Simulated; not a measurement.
# MnCo2S2Sn2, a composed functional +U: a self-consistent calculation at fixed positions

Program: an electronic-structure code (development build), plane waves with its own PAW datasets. The cell is a crystal's, with a point defect. It was generated, and needn't be a real material.

## Input

Lengths are in Å, energies in eV and positions fractional. Keys for the starting density, mixing and convergence are left out.

```yaml
crystal:
  lattice:
    - [2.775248, 4.575842, 0.003578]
    - [-2.654609, 4.506191, -0.039645]
    - [-0.00491, -3.044349, 4.241173]
  atoms:
    - { symbol: Mn, position: [0.980689, 0.024256, 0.528745] }
    - { symbol: Co, position: [0.476134, 0.002431, 0.464987] }
    - { symbol: Co, position: [0.006593, 0.490911, 0.500445] }
    - { symbol: S, position: [0.292592, 0.319117, 0.877015] }
    - { symbol: S, position: [0.732208, 0.663717, 0.155205] }
    - { symbol: Sn, position: [0.509348, 0.469523, 0.487191] }
    - { symbol: Sn, position: [0.016476, 0.985772, 0.023537] }
kpoints:
  mp_grid: { grid: [4, 4, 4], shift: [0.5, 0.0, 0.5] }
magnetization:
  spin_polarized: false
scf:
  occupations: { method: fermi_dirac }
  lower_state_search: "off"
hamiltonian:
  pseudopotentials: { kind: paw }
  xc:
    exchange: { pbe: { weight: 1.0, kappa: 1.195, mu: 0.1857 } }
    correlation: lyp
  hubbard:
    projectors: all-electron-ortho-atomic
    sites:
      - { species: Co, l: d, u: 2.75, j: 0.7 }
      - { species: Mn, l: d, u: 2.74, j: 0.67 }
basis:
  ecutwfc: 420
```

## Result

- Free energy: -27903.9012 eV per cell, -3986.2716 eV per atom (its zero depends on the PAW datasets)
- Energy extrapolated to zero smearing: -27903.8161 eV per cell
- Valence electrons: 89
- k-points at the start of the run: 32
- Spin: not polarised

Electrons near each atom are the smooth valence density's integral over a sphere (radii in Å: Mn 1.40, Co 1.39, S 1.32, Sn 1.40). The spheres may overlap, only waves up to 11 Å⁻¹ are summed, and the values aren't ionic charges.

| Atom | Electrons |
|---|---|
| Mn 1 | 15.09 |
| Co 2 | 17.27 |
| Co 3 | 17.60 |
| S 4 | 5.67 |
| S 5 | 5.83 |
| Sn 6 | 12.43 |
| Sn 7 | 12.45 |

Eigenvalues of the Hubbard occupation matrices (for one spin):

- Mn 1 3d: 0.43 0.49 0.56 0.73 0.87
- Co 2 3d: 0.63 0.78 0.82 0.88 0.94
- Co 3 3d: 0.63 0.77 0.82 0.89 0.94

Long-wave Fourier components of the smooth valence density, as its integral over the cell times exp(-iG·r), in electrons:

| h k l | d, Å | Re | Im |
|---|---|---|---|
| 1 0 0 | 4.433 | 11.1 | -1.64 |
| 0 1 0 | 4.304 | 8.75 | -4.23 |
| 1 1 -1 | 4.286 | 16.6 | -2.04 |
| 0 0 1 | 4.229 | -35.9 | -3.78 |
| 1 0 -1 | 3.765 | 1.68 | -5.04 |
| 0 1 -1 | 3.760 | 0.66 | 6.07 |
| 1 1 0 | 3.677 | -2.34 | -1.23 |
| 1 -1 0 | 2.714 | 4.16 | -1.97 |
| 2 1 -1 | 2.673 | 9.43 | -3.50 |
| 1 0 1 | 2.644 | 6.39 | 3.22 |
| 1 2 -1 | 2.614 | 7.86 | 1.74 |
| 1 1 -2 | 2.610 | 3.00 | 8.73 |
| 0 1 1 | 2.590 | 6.69 | 2.77 |
| 2 0 -1 | 2.313 | -30.2 | -2.67 |

This state isn't known to be the ground state.
